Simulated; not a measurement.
# Cd2Cr4O8, r2SCAN: a self-consistent calculation at fixed positions

Program: an electronic-structure code (development build), plane waves with its own PAW datasets. The cell is strained, with displaced atoms. It was generated, and needn't be a real material.

## Input

Lengths are in Å, energies in eV and positions fractional. Keys for the starting density, mixing and convergence are left out.

```yaml
crystal:
  lattice:
    - [0.001273, 4.203337, 4.223998]
    - [4.20615, -0.003222, 4.228493]
    - [4.209969, 4.21165, -0.00704]
  atoms:
    - { symbol: Cd, position: [0.004949, 0.994172, 0.009369] }
    - { symbol: Cd, position: [0.245006, 0.259286, 0.252475] }
    - { symbol: Cr, position: [0.634133, 0.632475, 0.620297] }
    - { symbol: Cr, position: [0.122272, 0.620715, 0.642283] }
    - { symbol: Cr, position: [0.627956, 0.635698, 0.115092] }
    - { symbol: Cr, position: [0.640038, 0.125463, 0.618296] }
    - { symbol: O, position: [0.392501, 0.377795, 0.382289] }
    - { symbol: O, position: [0.407279, 0.853475, 0.871033] }
    - { symbol: O, position: [0.382024, 0.376641, 0.849174] }
    - { symbol: O, position: [0.871694, 0.393533, 0.869921] }
    - { symbol: O, position: [0.839289, 0.384102, 0.398091] }
    - { symbol: O, position: [0.86366, 0.855303, 0.871776] }
    - { symbol: O, position: [0.382815, 0.845997, 0.390801] }
    - { symbol: O, position: [0.847086, 0.876926, 0.40711] }
kpoints:
  mp_grid: { grid: [4, 4, 4], shift: [0.0, 0.5, 0.0] }
magnetization:
  spin_polarized: false
scf:
  occupations: { method: fermi_dirac }
  lower_state_search: "off"
hamiltonian:
  pseudopotentials: { kind: paw }
  xc: r2scan
basis:
  ecutwfc: 500
```

## Result

- Free energy: -34613.3976 eV per cell, -2472.3855 eV per atom (its zero depends on the PAW datasets)
- Energy extrapolated to zero smearing: -34613.1187 eV per cell
- Valence electrons: 144
- k-points at the start of the run: 32
- Spin: not polarised

Electrons near each atom are the smooth valence density's integral over a sphere (radii in Å: Cd 1.40, Cr 1.40, O 0.95). The spheres may overlap, only waves up to 11 Å⁻¹ are summed, and the values aren't ionic charges.

| Atom | Electrons |
|---|---|
| Cd 1 | 19.54 |
| Cd 2 | 19.54 |
| Cr 3 | 13.95 |
| Cr 4 | 13.84 |
| Cr 5 | 13.93 |
| Cr 6 | 13.99 |
| O 7 | 5.78 |
| O 8 | 5.80 |
| O 9 | 5.78 |
| O 10 | 5.79 |
| O 11 | 5.81 |
| O 12 | 5.81 |
| O 13 | 5.76 |
| O 14 | 5.82 |

Long-wave Fourier components of the smooth valence density, as the integral over the cell of the density times exp(-iG·r), in electrons:

| h k l | d, Å | Re | Im |
|---|---|---|---|
| 0 0 1 | 4.875 | -1.79 | 2.30 |
| 0 1 0 | 4.869 | -2.43 | 3.23 |
| 1 1 1 | 4.864 | -2.11 | -2.69 |
| 1 0 0 | 4.862 | -1.04 | 3.94 |
| 1 1 0 | 4.230 | -1.72 | 0.50 |
| 1 0 1 | 4.209 | 0.38 | -1.71 |
| 0 1 1 | 4.207 | -1.97 | 0.82 |
| 0 1 -1 | 2.988 | 27.1 | 3.70 |
| 1 0 -1 | 2.984 | 27.6 | -2.72 |
| 1 2 1 | 2.982 | 27.2 | -1.42 |
| 2 1 1 | 2.979 | 27.3 | -0.76 |
| 1 1 2 | 2.978 | 27.0 | -5.21 |
| 1 -1 0 | 2.974 | 27.2 | 2.28 |
| 1 1 -1 | 2.551 | 22.0 | -21.6 |

This state isn't known to be the ground state. Spin polarisation was switched off, and a magnetic state may lie much lower.
